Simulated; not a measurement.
# Ru4Tm2, r2SCAN: a self-consistent calculation at fixed positions

Program: an electronic-structure code (development build), plane waves with its own PAW datasets. The cell is a known structure type with other elements put in, then strained and with its atoms displaced. It was generated, and needn't be a real material.

## Input

Lengths are in Å, energies in eV and positions fractional. Keys for the starting density, mixing and convergence are left out.

```yaml
crystal:
  lattice:
    - [0.035049, 3.72994, 3.733674]
    - [3.771323, 0.026089, 3.742634]
    - [3.756419, 3.723996, 0.040994]
  atoms:
    - { symbol: Ru, position: [0.605736, 0.625338, 0.641585] }
    - { symbol: Ru, position: [0.14961, 0.632839, 0.604743] }
    - { symbol: Ru, position: [0.612419, 0.627548, 0.137521] }
    - { symbol: Ru, position: [0.617716, 0.134519, 0.611509] }
    - { symbol: Tm, position: [0.981736, 0.015912, 0.993008] }
    - { symbol: Tm, position: [0.275579, 0.245025, 0.224849] }
kpoints:
  mp_grid: { grid: [4, 4, 4], shift: [0.0, 0.5, 0.5] }
magnetization:
  spin_polarized: false
scf:
  occupations: { method: fermi_dirac }
  lower_state_search: standard
hamiltonian:
  pseudopotentials: { kind: paw }
  xc: r2scan
basis:
  ecutwfc: 500
```

## Result

- Free energy: -49407.5350 eV per cell, -8234.5892 eV per atom (its zero depends on the PAW datasets)
- Energy extrapolated to zero smearing: -49407.1597 eV per cell
- Valence electrons: 110
- k-points at the start of the run: 32
- Spin: not polarised

Electrons near each atom are the smooth valence density's integral over a sphere (radii in Å: Ru 1.40, Tm 1.40). The spheres may overlap, only waves up to 11 Å⁻¹ are summed, and the values aren't ionic charges.

| Atom | Electrons |
|---|---|
| Ru 1 | 15.36 |
| Ru 2 | 15.40 |
| Ru 3 | 15.40 |
| Ru 4 | 15.36 |
| Tm 5 | 20.98 |
| Tm 6 | 21.01 |

Long-wave Fourier components of the smooth valence density, as its integral over the cell times exp(-iG·r), in electrons:

| h k l | d, Å | Re | Im |
|---|---|---|---|
| 1 1 1 | 4.342 | 0.31 | 2.62 |
| 0 1 0 | 4.301 | 1.72 | -2.96 |
| 1 0 0 | 4.288 | -5.46 | -2.28 |
| 0 0 1 | 4.278 | 2.59 | -1.86 |
| 0 1 1 | 3.746 | 0.76 | -4.28 |
| 1 1 0 | 3.717 | 4.70 | 2.39 |
| 1 0 1 | 3.714 | 1.77 | 2.90 |
| 1 2 1 | 2.656 | 28.9 | -1.26 |
| 1 1 2 | 2.644 | 28.6 | 7.51 |
| 2 1 1 | 2.639 | 28.8 | 2.94 |
| 1 -1 0 | 2.630 | 28.3 | 2.19 |
| 1 0 -1 | 2.621 | 28.3 | -0.92 |
| 0 1 -1 | 2.616 | 28.4 | -3.84 |
| 1 2 2 | 2.269 | 25.1 | -23.0 |

This state isn't known to be the ground state.
